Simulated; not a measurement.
# Ga2B2Se6, r2SCAN: a self-consistent calculation at fixed positions

Program: an electronic-structure code (development build), plane waves with its own PAW datasets. The cell is disordered. It was generated, and needn't be a real material.

## Input

Lengths are in Å, energies in eV and positions fractional. Keys for the starting density, mixing and convergence are left out.

```yaml
crystal:
  lattice:
    - [5.426209, 0.661842, -0.072351]
    - [-0.330833, 5.472769, 1.769892]
    - [-0.505161, -4.363321, 4.942606]
  atoms:
    - { symbol: Ga, position: [0.440008, 0.667722, 0.657098] }
    - { symbol: Ga, position: [0.486893, 0.223522, 0.301404] }
    - { symbol: B, position: [0.169924, 0.51445, 0.147913] }
    - { symbol: B, position: [0.323942, 0.795043, 0.050044] }
    - { symbol: Se, position: [0.954773, 0.182104, 0.191687] }
    - { symbol: Se, position: [0.911877, 0.357507, 0.632029] }
    - { symbol: Se, position: [0.763235, 0.644455, 0.378566] }
    - { symbol: Se, position: [0.207266, 0.951963, 0.443026] }
    - { symbol: Se, position: [0.011223, 0.901282, 0.778056] }
    - { symbol: Se, position: [0.77472, 0.70176, 0.00985] }
kpoints:
  mp_grid: { grid: [4, 4, 3], shift: [0.0, 0.0, 0.5] }
magnetization:
  spin_polarized: false
scf:
  occupations: { method: fermi_dirac }
  lower_state_search: "off"
hamiltonian:
  pseudopotentials: { kind: paw }
  xc: r2scan
basis:
  ecutwfc: 500
```

## Result

- Free energy: -40752.4488 eV per cell, -4075.2449 eV per atom (its zero depends on the PAW datasets)
- Energy extrapolated to zero smearing: -40752.3734 eV per cell
- Valence electrons: 128
- k-points at the start of the run: 26
- Spin: not polarised

Electrons near each atom are the smooth valence density's integral over a sphere (radii in Å: Ga 1.40, B 1.15, Se 1.40). The spheres may overlap, only waves up to 11 Å⁻¹ are summed, and the values aren't ionic charges.

| Atom | Electrons |
|---|---|
| Ga 1 | 11.89 |
| Ga 2 | 11.85 |
| B 3 | 2.20 |
| B 4 | 2.24 |
| Se 5 | 15.04 |
| Se 6 | 14.93 |
| Se 7 | 15.05 |
| Se 8 | 15.00 |
| Se 9 | 15.00 |
| Se 10 | 15.02 |

Long-wave Fourier components of the smooth valence density, as its integral over the cell times exp(-iG·r), in electrons:

| h k l | d, Å | Re | Im |
|---|---|---|---|
| 0 0 1 | 6.005 | -17.9 | -8.45 |
| 1 0 0 | 5.391 | 24.3 | 15.3 |
| 0 1 0 | 5.298 | 3.53 | 13.9 |
| 0 1 -1 | 5.073 | 20.8 | 9.79 |
| 1 0 -1 | 4.368 | 0.66 | 2.82 |
| 1 1 -1 | 3.941 | -9.09 | 2.72 |
| 1 -1 0 | 3.802 | 17.2 | -16.0 |
| 1 1 0 | 3.756 | 7.15 | -30.0 |
| 1 0 1 | 3.731 | 10.5 | 19.0 |
| 1 -1 1 | 3.490 | 1.19 | 6.39 |
| 0 1 1 | 3.374 | -15.7 | 0.88 |
| 0 1 -2 | 3.202 | 8.07 | 7.26 |
| 0 0 2 | 3.003 | -9.78 | -2.51 |
| 1 -1 -1 | 2.992 | 21.3 | 13.7 |

This state isn't known to be the ground state.
